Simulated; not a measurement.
# Na6Nb2O6N2, a composed functional: a self-consistent calculation at fixed positions

Program: an electronic-structure code (development build), plane waves with its own PAW datasets. The cell is a known structure type with other elements put in, at an estimated volume. It was generated, and needn't be a real material.

## Input

Lengths are in Å, energies in eV and positions fractional. Keys for the starting density, mixing and convergence are left out.

```yaml
crystal:
  lattice:
    - [7.372287, 0.0, 0.0]
    - [0.0, 6.358462, 0.0]
    - [0.0, 0.0, 5.736635]
  atoms:
    - { symbol: Na, position: [0.244, 0.3277, 0.984] }
    - { symbol: Na, position: [0.256, 0.6723, 0.484] }
    - { symbol: Na, position: [0.756, 0.3277, 0.984] }
    - { symbol: Na, position: [0.744, 0.6723, 0.484] }
    - { symbol: Nb, position: [0.0, 0.8257, 0.0] }
    - { symbol: Nb, position: [0.5, 0.1743, 0.5] }
    - { symbol: O, position: [0.2056, 0.6902, 0.8975] }
    - { symbol: O, position: [0.2944, 0.3098, 0.3975] }
    - { symbol: O, position: [0.7944, 0.6902, 0.8975] }
    - { symbol: O, position: [0.7056, 0.3098, 0.3975] }
    - { symbol: Na, position: [0.5, 0.8386, 0.981] }
    - { symbol: Na, position: [0.0, 0.1614, 0.481] }
    - { symbol: "N", position: [0.5, 0.173, 0.8194] }
    - { symbol: "N", position: [0.0, 0.827, 0.3194] }
    - { symbol: O, position: [0.0, 0.101, 0.8975] }
    - { symbol: O, position: [0.5, 0.899, 0.3975] }
kpoints:
  mp_grid: { grid: [3, 3, 3], shift: [0.5, 0.0, 0.5] }
magnetization:
  spin_polarized: false
scf:
  occupations: { method: gaussian, width: 0.0119 }
  lower_state_search: "off"
hamiltonian:
  pseudopotentials: { kind: paw }
  xc: { exchange: { rpbe: 0.25, pbe: 0.75 }, correlation: pbesol }
basis:
  ecutwfc: 420
```

## Result

- Free energy: -22252.0187 eV per cell, -1390.7512 eV per atom (its zero depends on the PAW datasets)
- Energy extrapolated to zero smearing: -22252.0172 eV per cell
- Valence electrons: 126
- k-points at the start of the run: 8
- Spin: not polarised

Electrons near each atom are the smooth valence density's integral over a sphere (radii in Å: Na 1.40, Nb 1.40, O 0.95, N 1.02). The spheres may overlap, only waves up to 11 Å⁻¹ are summed, and the values aren't ionic charges.

| Atom | Electrons |
|---|---|
| Na 1 | 8.38 |
| Na 2 | 8.38 |
| Na 3 | 8.38 |
| Na 4 | 8.38 |
| Nb 5 | 12.79 |
| Nb 6 | 12.79 |
| O 7 | 5.71 |
| O 8 | 5.71 |
| O 9 | 5.71 |
| O 10 | 5.71 |
| Na 11 | 8.35 |
| Na 12 | 8.35 |
| N 13 | 4.83 |
| N 14 | 4.83 |
| O 15 | 5.71 |
| O 16 | 5.71 |

Long-wave Fourier components of the smooth valence density, as its integral over the cell times exp(-iG·r), in electrons:

| h k l | d, Å | Re | Im |
|---|---|---|---|
| 0 1 0 | 6.359 | 8.53 | 0.00 |
| 1 1 0 | 4.815 | 0.00 | 10.0 |
| 1 -1 0 | 4.815 | 0.00 | -10.0 |
| 1 0 1 | 4.527 | 14.3 | 0.49 |
| 1 0 -1 | 4.527 | 14.3 | -0.49 |
| 0 1 1 | 4.259 | -0.09 | 9.77 |
| 0 1 -1 | 4.259 | 0.09 | 9.77 |
| 1 1 1 | 3.688 | 2.66 | -0.69 |
| 1 1 -1 | 3.688 | 2.66 | 0.69 |
| 1 -1 1 | 3.688 | 2.66 | -0.69 |
| 1 -1 -1 | 3.688 | 2.66 | 0.69 |
| 2 0 0 | 3.686 | 2.72 | 0.00 |
| 2 1 0 | 3.189 | 43.7 | 0.00 |
| 2 -1 0 | 3.189 | 43.7 | 0.00 |

This state isn't known to be the ground state.
